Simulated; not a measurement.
# S2Ru2, a composed functional: a self-consistent calculation at fixed positions

Program: an electronic-structure code (development build), plane waves with its own PAW datasets. The cell is a known structure type with other elements put in, at an estimated volume. It was generated, and needn't be a real material.

## Input

Lengths are in Å, energies in eV and positions fractional. Keys for the starting density, mixing and convergence are left out.

```yaml
crystal:
  lattice:
    - [1.76200736, 3.05188298, 0.0]
    - [-1.76200736, 3.05188298, 0.0]
    - [0.0, 0.0, 5.33912304]
  atoms:
    - { symbol: S, position: [0.3333, 0.3334, 0.25] }
    - { symbol: S, position: [0.6666, 0.6667, 0.75] }
    - { symbol: Ru, position: [0.0, 0.0, 0.0], spin: 2.0 }
    - { symbol: Ru, position: [0.0, 0.0, 0.5], spin: -2.0 }
kpoints:
  mp_grid: { grid: [4, 4, 2], shift: [0, 0, 0] }
magnetization:
  spin_polarized: true
scf:
  occupations: { method: gaussian, width: 0.0318 }
hamiltonian:
  pseudopotentials: { kind: paw }
  xc: { preset: r2scan0, exx: 0.131 }
basis:
  ecutwfc: 500
```

## Result

The hybrid ran on the mesh above. Its free energy and density were then corrected to a 6×6×4 mesh, by adding the change that an r2SCAN run showed between the two meshes.

- Free energy: -13592.0039 eV per cell, -3398.0010 eV per atom (its zero depends on the PAW datasets)
- Valence electrons: 44
- k-points at the start of the run: 14
- Spin: collinear
- Total spin moment of the cell: about 0.0 μB

Electrons near each atom are the smooth valence density's integral over a sphere (radii in Å: S 1.32, Ru 1.40). The spheres may overlap, only waves up to 11 Å⁻¹ are summed, and the values aren't ionic charges. The spin moments are the program's own, from other spheres that don't overlap.

| Atom | Electrons | Spin moment, μB |
|---|---|---|
| S 1 | 5.70 | 0.01 |
| S 2 | 5.70 | 0.01 |
| Ru 3 | 15.44 | -0.04 |
| Ru 4 | 15.44 | -0.04 |

Long-wave Fourier components of the smooth valence density, as its integral over the cell times exp(-iG·r), in electrons:

| h k l | d, Å | Re | Im |
|---|---|---|---|
| 1 0 0 | 3.052 | 17.0 | 0.00 |
| 0 1 0 | 3.052 | 17.0 | 0.00 |
| 1 1 0 | 3.052 | 17.0 | 0.00 |
| 0 0 2 | 2.670 | 13.2 | 0.00 |
| 0 1 1 | 2.650 | -3.46 | 0.00 |
| 0 1 -1 | 2.650 | 3.46 | 0.00 |
| 1 0 1 | 2.650 | -3.46 | 0.00 |
| 1 0 -1 | 2.650 | 3.46 | 0.00 |
| 1 1 1 | 2.650 | 3.46 | 0.00 |
| 1 1 -1 | 2.650 | -3.46 | 0.00 |
| 0 1 2 | 2.009 | 12.5 | 0.00 |
| 0 1 -2 | 2.009 | 12.5 | 0.00 |
| 1 0 2 | 2.009 | 12.5 | 0.00 |
| 1 0 -2 | 2.009 | 12.5 | 0.00 |

This state isn't known to be the ground state.
